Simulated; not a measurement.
# PbTiO3, r2SCAN with spin-orbit coupling: a self-consistent calculation at fixed positions

Program: an electronic-structure code (development build), plane waves with its own PAW datasets. The cell is strained, with displaced atoms. It was generated, and needn't be a real material.

## Input

Lengths are in Å, energies in eV and positions fractional. Keys for the starting density, mixing and convergence are left out.

```yaml
crystal:
  lattice:
    - [3.89903, -0.053466, -0.036871]
    - [-0.053466, 4.004936, -0.065607]
    - [-0.039103, -0.06958, 4.276165]
  atoms:
    - { symbol: Pb, position: [0.003067, 0.001536, 0.99163] }
    - { symbol: Ti, position: [0.507473, 0.50257, 0.531622], spin: 1, spin_axis: [-0.00914, -0.01627, 0.99983] }
    - { symbol: O, position: [0.500156, 0.492013, 0.113318] }
    - { symbol: O, position: [0.505258, 0.995978, 0.611959] }
    - { symbol: O, position: [0.005015, 0.493798, 0.589955] }
kpoints:
  mp_grid: { grid: [5, 5, 4], shift: [0.0, 0.5, 0.0] }
magnetization:
  noncollinear: true
  spin_orbit: true
scf:
  occupations: { method: gaussian, width: 0.0314 }
hamiltonian:
  pseudopotentials: { kind: paw_fr }
  xc: r2scan
basis:
  ecutwfc: 500
```

## Result

- Free energy: -16101.1869 eV per cell, -3220.2374 eV per atom (its zero depends on the PAW datasets)
- Energy extrapolated to zero smearing: -16101.1869 eV per cell
- Valence electrons: 44
- k-points at the start of the run: 100
- Spin: spinor wavefunctions, with every site's spin moment under 0.01 μB

Electrons near each atom are the smooth valence density's integral over a sphere (radii in Å: Pb 1.40, Ti 1.40, O 0.95). The spheres may overlap, only waves up to 11 Å⁻¹ are summed, and the values aren't ionic charges.

| Atom | Electrons |
|---|---|
| Pb 1 | 11.79 |
| Ti 2 | 11.80 |
| O 3 | 5.69 |
| O 4 | 5.70 |
| O 5 | 5.73 |

Long-wave Fourier components of the smooth valence density, as the integral over the cell of the density times exp(-iG·r), in electrons:

| h k l | d, Å | Re | Im |
|---|---|---|---|
| 0 0 1 | 4.274 | -3.42 | 4.99 |
| 0 1 0 | 4.002 | -4.31 | -0.28 |
| 1 0 0 | 3.897 | -4.31 | 0.23 |
| 0 1 -1 | 2.971 | 11.4 | -2.72 |
| 1 0 -1 | 2.908 | 10.4 | -1.86 |
| 0 1 1 | 2.874 | 10.8 | 2.08 |
| 1 0 1 | 2.853 | 10.0 | 0.94 |
| 1 -1 0 | 2.831 | 9.44 | 0.06 |
| 1 1 0 | 2.755 | 9.15 | -0.41 |
| 1 -1 1 | 2.371 | 8.38 | -5.89 |
| 1 1 -1 | 2.355 | 8.50 | 5.79 |
| 1 -1 -1 | 2.350 | 9.03 | 5.01 |
| 1 1 1 | 2.278 | 8.49 | -4.92 |
| 0 0 2 | 2.137 | 12.0 | -11.1 |

This state isn't known to be the ground state.
